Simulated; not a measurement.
# Tb4Ru2, a composed functional: a self-consistent calculation at fixed positions

Program: an electronic-structure code (development build), plane waves with its own PAW datasets. The cell is a known structure type with other elements put in, then strained and with its atoms displaced. It was generated, and needn't be a real material.

## Input

Lengths are in Å, energies in eV and positions fractional. Keys for the starting density, mixing and convergence are left out.

```yaml
crystal:
  lattice:
    - [5.1087, 0.018991, 0.071068]
    - [-2.537904, 4.336642, -0.012251]
    - [0.088672, 0.033545, 6.322762]
  atoms:
    - { symbol: Tb, position: [0.988608, 0.999913, 0.004955] }
    - { symbol: Tb, position: [0.996703, 0.011166, 0.506259] }
    - { symbol: Ru, position: [0.343288, 0.68059, 0.257338] }
    - { symbol: Ru, position: [0.670615, 0.342304, 0.747802] }
    - { symbol: Tb, position: [0.328377, 0.659023, 0.748845] }
    - { symbol: Tb, position: [0.671206, 0.36039, 0.243272] }
kpoints:
  mp_grid: { grid: [4, 4, 3], shift: [0.0, 0.0, 0.5] }
magnetization:
  spin_polarized: false
scf:
  occupations: { method: fermi_dirac, width: 0.0479 }
hamiltonian:
  pseudopotentials: { kind: paw }
  xc: { exchange: r2scan, correlation: pbe }
basis:
  ecutwfc: 500
```

## Result

- Free energy: -51580.3274 eV per cell, -8596.7212 eV per atom (its zero depends on the PAW datasets)
- Energy extrapolated to zero smearing: -51580.2898 eV per cell
- Valence electrons: 108
- k-points at the start of the run: 26
- Spin: not polarised

Electrons near each atom are the smooth valence density's integral over a sphere (radii in Å: Tb 1.40, Ru 1.40). The spheres may overlap, only waves up to 11 Å⁻¹ are summed, and the values aren't ionic charges.

| Atom | Electrons |
|---|---|
| Tb 1 | 16.86 |
| Tb 2 | 16.86 |
| Ru 3 | 15.04 |
| Ru 4 | 15.04 |
| Tb 5 | 16.89 |
| Tb 6 | 16.89 |

Long-wave Fourier components of the smooth valence density, as its integral over the cell times exp(-iG·r), in electrons:

| h k l | d, Å | Re | Im |
|---|---|---|---|
| 0 0 1 | 6.321 | -0.27 | 0.16 |
| 1 0 0 | 4.417 | 2.26 | 1.92 |
| 1 -1 0 | 4.389 | 3.99 | 1.23 |
| 0 1 0 | 4.346 | -0.37 | 0.92 |
| 1 0 1 | 3.672 | 3.96 | 2.56 |
| 1 -1 1 | 3.637 | -3.90 | -2.02 |
| 0 1 1 | 3.599 | -1.40 | 0.04 |
| 1 -1 -1 | 3.574 | 4.28 | -0.33 |
| 1 0 -1 | 3.572 | -3.71 | 0.56 |
| 0 1 -1 | 3.564 | 1.46 | 0.11 |
| 0 0 2 | 3.160 | -20.3 | -2.22 |
| 1 0 2 | 2.607 | 40.2 | -0.70 |
| 1 -1 2 | 2.588 | 35.7 | 1.08 |
| 0 1 2 | 2.569 | 38.5 | -2.99 |

This state isn't known to be the ground state.
